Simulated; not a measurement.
# Rh2O6Sr2, PBE +U: a self-consistent calculation at fixed positions

Program: an electronic-structure code (development build), plane waves with its own PAW datasets. The cell is a known structure type with other elements put in, at an estimated volume. It was generated, and needn't be a real material.

## Input

Lengths are in Å, energies in eV and positions fractional. Keys for the starting density, mixing and convergence are left out.

```yaml
crystal:
  lattice:
    - [3.96215763, 0.0, 0.0]
    - [0.0, 3.96215763, 0.0]
    - [0.0, 0.0, 7.92431525]
  atoms:
    - { symbol: Rh, position: [0.0, 0.0, 0.0], spin: 1.0 }
    - { symbol: Rh, position: [0.0, 0.0, 0.5], spin: 1.0 }
    - { symbol: O, position: [0.5, 0.0, 0.0] }
    - { symbol: O, position: [0.5, 0.0, 0.5] }
    - { symbol: O, position: [0.0, 0.5, 0.0] }
    - { symbol: O, position: [0.0, 0.5, 0.5] }
    - { symbol: O, position: [0.0, 0.0, 0.25] }
    - { symbol: O, position: [0.0, 0.0, 0.75] }
    - { symbol: Sr, position: [0.5, 0.5, 0.25] }
    - { symbol: Sr, position: [0.5, 0.5, 0.75] }
kpoints:
  mp_grid: { grid: [5, 5, 3], shift: [0.5, 0.5, 0.5] }
magnetization:
  spin_polarized: true
scf:
  occupations: { method: fermi_dirac, width: 0.0397 }
hamiltonian:
  pseudopotentials: { kind: paw }
  xc: pbe
  hubbard:
    sites: [{ species: Rh, l: d, u_eff: 3.15 }]
    projectors: all-electron-ortho-atomic
basis:
  ecutwfc: 420
```

## Result

- Free energy: -23294.7293 eV per cell, -2329.4729 eV per atom (its zero depends on the PAW datasets)
- Energy extrapolated to zero smearing: -23294.7123 eV per cell
- Valence electrons: 90
- k-points at the start of the run: 38 (the crystal's symmetry wasn't imposed)
- Spin: collinear
- Total spin moment of the cell: about 2.0 μB

Electrons near each atom are the smooth valence density's integral over a sphere (radii in Å: Rh 1.40, O 0.95, Sr 1.40). The spheres may overlap, only waves up to 11 Å⁻¹ are summed, and the values aren't ionic charges. The spin moments are the program's own, from other spheres that don't overlap.

| Atom | Electrons | Spin moment, μB |
|---|---|---|
| Rh 1 | 16.88 | 0.41 |
| Rh 2 | 16.88 | 0.41 |
| O 3 | 5.68 | 0.14 |
| O 4 | 5.68 | 0.14 |
| O 5 | 5.68 | 0.14 |
| O 6 | 5.68 | 0.14 |
| O 7 | 5.68 | 0.15 |
| O 8 | 5.68 | 0.15 |
| Sr 9 | 8.01 | 0.01 |
| Sr 10 | 8.01 | 0.01 |

Long-wave Fourier components of the smooth valence density, as the integral over the cell of the density times exp(-iG·r), in electrons:

| h k l | d, Å | Re | Im |
|---|---|---|---|
| 0 1 0 | 3.962 | 23.2 | 0.00 |
| 1 0 0 | 3.962 | 23.2 | 0.00 |
| 0 0 2 | 3.962 | 23.2 | 0.00 |
| 1 1 0 | 2.802 | 19.7 | 0.00 |
| 1 -1 0 | 2.802 | 19.7 | 0.00 |
| 0 1 2 | 2.802 | 19.7 | 0.00 |
| 0 1 -2 | 2.802 | 19.7 | 0.00 |
| 1 0 2 | 2.802 | 19.7 | 0.00 |
| 1 0 -2 | 2.802 | 19.7 | 0.00 |
| 1 1 2 | 2.288 | -11.4 | 0.00 |
| 1 1 -2 | 2.288 | -11.4 | 0.00 |
| 1 -1 2 | 2.288 | -11.4 | 0.00 |
| 1 -1 -2 | 2.288 | -11.4 | 0.00 |
| 0 2 0 | 1.981 | 35.2 | 0.00 |

This state isn't known to be the ground state.
